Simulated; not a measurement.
# Te8Cu4Ce4, PBE: a self-consistent calculation at fixed positions

Program: an electronic-structure code (development build), plane waves with its own PAW datasets. The cell is a known structure type with other elements put in, then strained and with its atoms displaced. It was generated, and needn't be a real material.

## Input

Lengths are in Å, energies in eV and positions fractional. Keys for the starting density, mixing and convergence are left out.

```yaml
crystal:
  lattice:
    - [7.063786, 0.157198, -0.173909]
    - [0.174108, 7.945344, 0.135683]
    - [-1.111448, 0.108323, 7.307812]
  atoms:
    - { symbol: Te, position: [0.10931, 0.393679, 0.275636] }
    - { symbol: Te, position: [0.89878, 0.896418, 0.211351] }
    - { symbol: Te, position: [0.905973, 0.597518, 0.725849] }
    - { symbol: Te, position: [0.106067, 0.110628, 0.77407] }
    - { symbol: Cu, position: [0.081454, 0.645644, 0.056951] }
    - { symbol: Cu, position: [0.926363, 0.169852, 0.432362] }
    - { symbol: Cu, position: [0.931127, 0.348766, 0.944392] }
    - { symbol: Cu, position: [0.085398, 0.844666, 0.554631] }
    - { symbol: Ce, position: [0.318185, 0.068256, 0.191425] }
    - { symbol: Ce, position: [0.684337, 0.549431, 0.304364] }
    - { symbol: Ce, position: [0.705642, 0.955942, 0.803635] }
    - { symbol: Ce, position: [0.302979, 0.453856, 0.692589] }
    - { symbol: Te, position: [0.566814, 0.273881, 0.022891] }
    - { symbol: Te, position: [0.427542, 0.763418, 0.51962] }
    - { symbol: Te, position: [0.414737, 0.727668, 0.003251] }
    - { symbol: Te, position: [0.575086, 0.216833, 0.496791] }
kpoints:
  mp_grid: { grid: [3, 3, 3], shift: [0.5, 0.5, 0.5] }
magnetization:
  spin_polarized: false
scf:
  occupations: { method: fermi_dirac }
  lower_state_search: "off"
hamiltonian:
  pseudopotentials: { kind: paw }
  xc: pbe
basis:
  ecutwfc: 420
```

## Result

- Free energy: -108655.1598 eV per cell, -6790.9475 eV per atom (its zero depends on the PAW datasets)
- Energy extrapolated to zero smearing: -108654.5644 eV per cell
- Valence electrons: 252
- k-points at the start of the run: 14
- Spin: not polarised

Electrons near each atom are the smooth valence density's integral over a sphere (radii in Å: Te 1.40, Cu 1.40, Ce 1.40). The spheres may overlap, only waves up to 11 Å⁻¹ are summed, and the values aren't ionic charges.

| Atom | Electrons |
|---|---|
| Te 1 | 14.33 |
| Te 2 | 14.22 |
| Te 3 | 14.30 |
| Te 4 | 14.26 |
| Cu 5 | 18.58 |
| Cu 6 | 18.47 |
| Cu 7 | 18.52 |
| Cu 8 | 18.45 |
| Ce 9 | 9.42 |
| Ce 10 | 9.37 |
| Ce 11 | 9.36 |
| Ce 12 | 9.38 |
| Te 13 | 14.31 |
| Te 14 | 14.31 |
| Te 15 | 14.29 |
| Te 16 | 14.32 |

Long-wave Fourier components of the smooth valence density, as its integral over the cell times exp(-iG·r), in electrons:

| h k l | d, Å | Re | Im |
|---|---|---|---|
| 0 1 0 | 7.936 | -3.65 | -3.37 |
| 0 0 1 | 7.275 | 1.57 | -2.06 |
| 1 0 0 | 6.951 | 44.3 | -4.93 |
| 1 0 -1 | 5.535 | -0.36 | -2.41 |
| 0 1 1 | 5.463 | -30.4 | 0.58 |
| 1 1 0 | 5.362 | 18.2 | 0.93 |
| 0 1 -1 | 5.268 | -20.1 | -0.09 |
| 1 -1 0 | 5.105 | -23.6 | 3.55 |
| 1 0 1 | 4.635 | 4.00 | 1.26 |
| 1 1 -1 | 4.565 | -30.6 | 4.47 |
| 1 -1 -1 | 4.515 | -22.7 | 1.91 |
| 1 1 1 | 4.104 | -16.0 | 2.09 |
| 0 2 0 | 3.968 | -35.5 | -3.20 |
| 1 -1 1 | 3.908 | -16.6 | -1.38 |

This state isn't known to be the ground state.
